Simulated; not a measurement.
# Fe2S2Ni3, a composed functional: a self-consistent calculation at fixed positions

Program: an electronic-structure code (development build), plane waves with its own PAW datasets. The cell is a known structure type with other elements put in, at an estimated volume. It was generated, and needn't be a real material.

## Input

Lengths are in Å, energies in eV and positions fractional. Keys for the starting density, mixing and convergence are left out.

```yaml
crystal:
  lattice:
    - [5.0243249, 0.0, 0.0]
    - [2.46034759, 4.38070209, 0.0]
    - [2.46034759, 1.44001201, 4.13725767]
  atoms:
    - { symbol: Fe, position: [0.5, 0.5, 0.5] }
    - { symbol: S, position: [0.215, 0.215, 0.215] }
    - { symbol: S, position: [0.785, 0.785, 0.785] }
    - { symbol: Fe, position: [0.0, 0.0, 0.0] }
    - { symbol: Ni, position: [0.0, 0.5, 0.5] }
    - { symbol: Ni, position: [0.5, 0.0, 0.5] }
    - { symbol: Ni, position: [0.5, 0.5, 0.0] }
kpoints:
  mp_grid: { grid: [4, 4, 4], shift: [0.0, 0.0, 0.0] }
magnetization:
  spin_polarized: false
scf:
  occupations: { method: fermi_dirac, width: 0.0146 }
  lower_state_search: "off"
hamiltonian:
  pseudopotentials: { kind: paw }
  xc: { exchange: r2scan, correlation: pbesol }
basis:
  ecutwfc: 500
```

## Result

- Free energy: -28342.2662 eV per cell, -4048.8952 eV per atom (its zero depends on the PAW datasets)
- Energy extrapolated to zero smearing: -28342.2637 eV per cell
- Valence electrons: 98
- k-points at the start of the run: 13
- Spin: not polarised

Electrons near each atom are the smooth valence density's integral over a sphere (radii in Å: Fe 1.40, S 1.32, Ni 1.38). The spheres may overlap, only waves up to 11 Å⁻¹ are summed, and the values aren't ionic charges.

| Atom | Electrons |
|---|---|
| Fe 1 | 15.35 |
| S 2 | 5.90 |
| S 3 | 5.90 |
| Fe 4 | 15.47 |
| Ni 5 | 18.49 |
| Ni 6 | 18.49 |
| Ni 7 | 18.49 |

Long-wave Fourier components of the smooth valence density, as its integral over the cell times exp(-iG·r), in electrons:

| h k l | d, Å | Re | Im |
|---|---|---|---|
| 0 0 1 | 4.137 | -13.7 | 0.00 |
| 1 0 0 | 4.137 | -13.7 | 0.00 |
| 0 1 0 | 4.137 | -13.7 | 0.00 |
| 1 1 1 | 4.081 | 41.3 | 0.00 |
| 1 0 1 | 3.571 | 4.27 | 0.00 |
| 1 1 0 | 3.571 | 4.27 | 0.00 |
| 0 1 1 | 3.571 | 4.27 | 0.00 |
| 1 0 -1 | 2.538 | 11.8 | 0.00 |
| 0 1 -1 | 2.538 | 11.8 | 0.00 |
| 1 -1 0 | 2.538 | 11.8 | 0.00 |
| 1 1 2 | 2.512 | 10.3 | 0.00 |
| 2 1 1 | 2.512 | 10.3 | 0.00 |
| 1 2 1 | 2.512 | 10.3 | 0.00 |
| 1 1 -1 | 2.163 | 33.9 | 0.00 |

This state isn't known to be the ground state.
